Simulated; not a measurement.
# Ge4Ni4Y4, r2SCAN +U: a self-consistent calculation at fixed positions

Program: an electronic-structure code (development build), plane waves with its own PAW datasets. The cell is a known structure type with other elements put in, then strained and with its atoms displaced. It was generated, and needn't be a real material.

## Input

Lengths are in Å, energies in eV and positions fractional. Keys for the starting density, mixing and convergence are left out.

```yaml
crystal:
  lattice:
    - [6.898921, -0.059715, -0.003519]
    - [-0.037227, 4.386291, 0.015316]
    - [-0.003785, 0.026428, 7.265778]
  atoms:
    - { symbol: Ge, position: [0.287536, 0.256603, 0.423872] }
    - { symbol: Ge, position: [0.211111, 0.763136, 0.908045] }
    - { symbol: Ge, position: [0.815511, 0.27141, 0.076025] }
    - { symbol: Ge, position: [0.693742, 0.721753, 0.583133] }
    - { symbol: Ni, position: [0.189386, 0.225802, 0.116499] }
    - { symbol: Ni, position: [0.297409, 0.719491, 0.583758] }
    - { symbol: Ni, position: [0.725394, 0.223012, 0.394716] }
    - { symbol: Ni, position: [0.802366, 0.756896, 0.92593] }
    - { symbol: "Y", position: [0.013063, 0.254681, 0.694425] }
    - { symbol: "Y", position: [0.502297, 0.780865, 0.187409] }
    - { symbol: "Y", position: [0.503285, 0.272044, 0.774298] }
    - { symbol: "Y", position: [0.008484, 0.737429, 0.300658] }
kpoints:
  mp_grid: { grid: [3, 4, 3], shift: [0.5, 0.5, 0.5] }
magnetization:
  spin_polarized: false
scf:
  occupations: { method: fermi_dirac, width: 0.067 }
  lower_state_search: "off"
hamiltonian:
  pseudopotentials: { kind: paw }
  xc: r2scan
  hubbard:
    projectors: all-electron-ortho-atomic
    sites: [{ species: Ni, l: d, u_eff: 6.37 }]
basis:
  ecutwfc: 500
```

## Result

- Free energy: -56028.9338 eV per cell, -4669.0778 eV per atom (its zero depends on the PAW datasets)
- Energy extrapolated to zero smearing: -56028.8933 eV per cell
- Valence electrons: 172
- k-points at the start of the run: 18
- Spin: not polarised

Electrons near each atom are the smooth valence density's integral over a sphere (radii in Å: Ge 1.40, Ni 1.38, Y 1.40). The spheres may overlap, only waves up to 11 Å⁻¹ are summed, and the values aren't ionic charges.

| Atom | Electrons |
|---|---|
| Ge 1 | 13.27 |
| Ge 2 | 13.11 |
| Ge 3 | 13.19 |
| Ge 4 | 13.13 |
| Ni 5 | 17.83 |
| Ni 6 | 17.94 |
| Ni 7 | 17.80 |
| Ni 8 | 17.82 |
| Y 9 | 8.90 |
| Y 10 | 8.81 |
| Y 11 | 8.93 |
| Y 12 | 8.89 |

Eigenvalues of the Hubbard occupation matrices (for one spin):

- Ni 5 3d: 0.86 0.90 0.91 0.93 0.94
- Ni 6 3d: 0.86 0.90 0.90 0.93 0.94
- Ni 7 3d: 0.87 0.90 0.90 0.94 0.94
- Ni 8 3d: 0.87 0.89 0.91 0.93 0.95

Long-wave Fourier components of the smooth valence density, as its integral over the cell times exp(-iG·r), in electrons:

| h k l | d, Å | Re | Im |
|---|---|---|---|
| 0 0 1 | 7.266 | -1.79 | -3.53 |
| 1 0 0 | 6.898 | 5.00 | -1.20 |
| 1 0 -1 | 5.005 | 17.3 | 8.95 |
| 1 0 1 | 5.000 | 19.9 | -0.27 |
| 0 1 0 | 4.386 | -0.81 | -0.05 |
| 0 1 1 | 3.767 | -25.0 | -2.74 |
| 0 1 -1 | 3.743 | 34.8 | 8.52 |
| 1 -1 0 | 3.730 | 0.49 | 5.77 |
| 1 1 0 | 3.673 | 1.21 | -5.26 |
| 0 0 2 | 3.633 | 23.1 | -3.75 |
| 2 0 0 | 3.449 | -58.0 | 1.23 |
| 1 -1 -1 | 3.327 | 8.30 | -7.75 |
| 1 -1 1 | 3.309 | 12.4 | -4.58 |
| 1 1 1 | 3.285 | -14.8 | -1.28 |

This state isn't known to be the ground state.
